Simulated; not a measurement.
# Ga2Na2As4K4, LDA with spin-orbit coupling: a self-consistent calculation at fixed positions

Program: an electronic-structure code (development build), plane waves with its own PAW datasets. The cell is strained, with displaced atoms. It was generated, and needn't be a real material.

## Input

Lengths are in Å, energies in eV and positions fractional. Keys for the starting density, mixing and convergence are left out.

```yaml
crystal:
  lattice:
    - [-0.003231, -0.018122, 6.439108]
    - [6.707398, -0.005651, -0.00331]
    - [3.349099, 7.250997, -3.241621]
  atoms:
    - { symbol: Ga, position: [0.742794, 0.525597, 0.99641] }
    - { symbol: Ga, position: [0.255975, 0.519078, 0.003934] }
    - { symbol: Na, position: [0.257313, 0.99738, 0.001299] }
    - { symbol: Na, position: [0.756308, 0.990729, 0.989036] }
    - { symbol: As, position: [0.607064, 0.625373, 0.184278] }
    - { symbol: As, position: [0.40812, 0.391541, 0.804256] }
    - { symbol: As, position: [0.890573, 0.818242, 0.814524] }
    - { symbol: As, position: [0.08449, 0.195687, 0.190177] }
    - { symbol: K, position: [0.828095, 0.381621, 0.647636] }
    - { symbol: K, position: [0.149364, 0.587209, 0.33729] }
    - { symbol: K, position: [0.649918, 0.073992, 0.340377] }
    - { symbol: K, position: [0.307562, 0.941316, 0.63991] }
kpoints:
  mp_grid: { grid: [3, 3, 3], shift: [0.0, 0.5, 0.0] }
magnetization:
  noncollinear: true
  spin_orbit: true
scf:
  occupations: { method: fermi_dirac }
hamiltonian:
  pseudopotentials: { kind: paw_fr }
  xc: lda
basis:
  ecutwfc: 420
```

## Result

- Free energy: -35433.5061 eV per cell, -2952.7922 eV per atom (its zero depends on the PAW datasets)
- Energy extrapolated to zero smearing: -35433.5046 eV per cell
- Valence electrons: 140
- k-points at the start of the run: 14
- Spin: spinor wavefunctions, with every site's spin moment under 0.01 μB

Electrons near each atom are the smooth valence density's integral over a sphere (radii in Å: Ga 1.40, Na 1.40, As 1.40, K 1.40). The spheres may overlap, only waves up to 11 Å⁻¹ are summed, and the values aren't ionic charges.

| Atom | Electrons |
|---|---|
| Ga 1 | 12.16 |
| Ga 2 | 11.98 |
| Na 3 | 8.41 |
| Na 4 | 8.50 |
| As 5 | 14.19 |
| As 6 | 14.05 |
| As 7 | 14.15 |
| As 8 | 14.05 |
| K 9 | 7.85 |
| K 10 | 7.87 |
| K 11 | 7.84 |
| K 12 | 7.84 |

Long-wave Fourier components of the smooth valence density, as its integral over the cell times exp(-iG·r), in electrons:

| h k l | d, Å | Re | Im |
|---|---|---|---|
| 0 0 1 | 7.245 | 43.7 | -0.29 |
| 0 1 0 | 6.091 | -15.0 | 2.62 |
| 0 1 1 | 6.083 | -15.7 | 7.17 |
| 1 0 -1 | 5.896 | -0.29 | 3.69 |
| 1 0 0 | 5.872 | 0.11 | 2.36 |
| 1 -1 -1 | 4.647 | 6.45 | -1.08 |
| 1 1 0 | 4.643 | -0.21 | -0.65 |
| 0 1 -1 | 3.923 | -6.01 | 4.37 |
| 1 1 -1 | 3.918 | 22.6 | -3.75 |
| 1 -1 -2 | 3.917 | -21.7 | -2.82 |
| 0 1 2 | 3.916 | -5.41 | 5.89 |
| 1 -1 0 | 3.907 | 23.6 | 1.26 |
| 1 1 1 | 3.900 | -23.2 | 4.26 |
| 1 0 -2 | 3.874 | 1.44 | -0.74 |

This state isn't known to be the ground state.
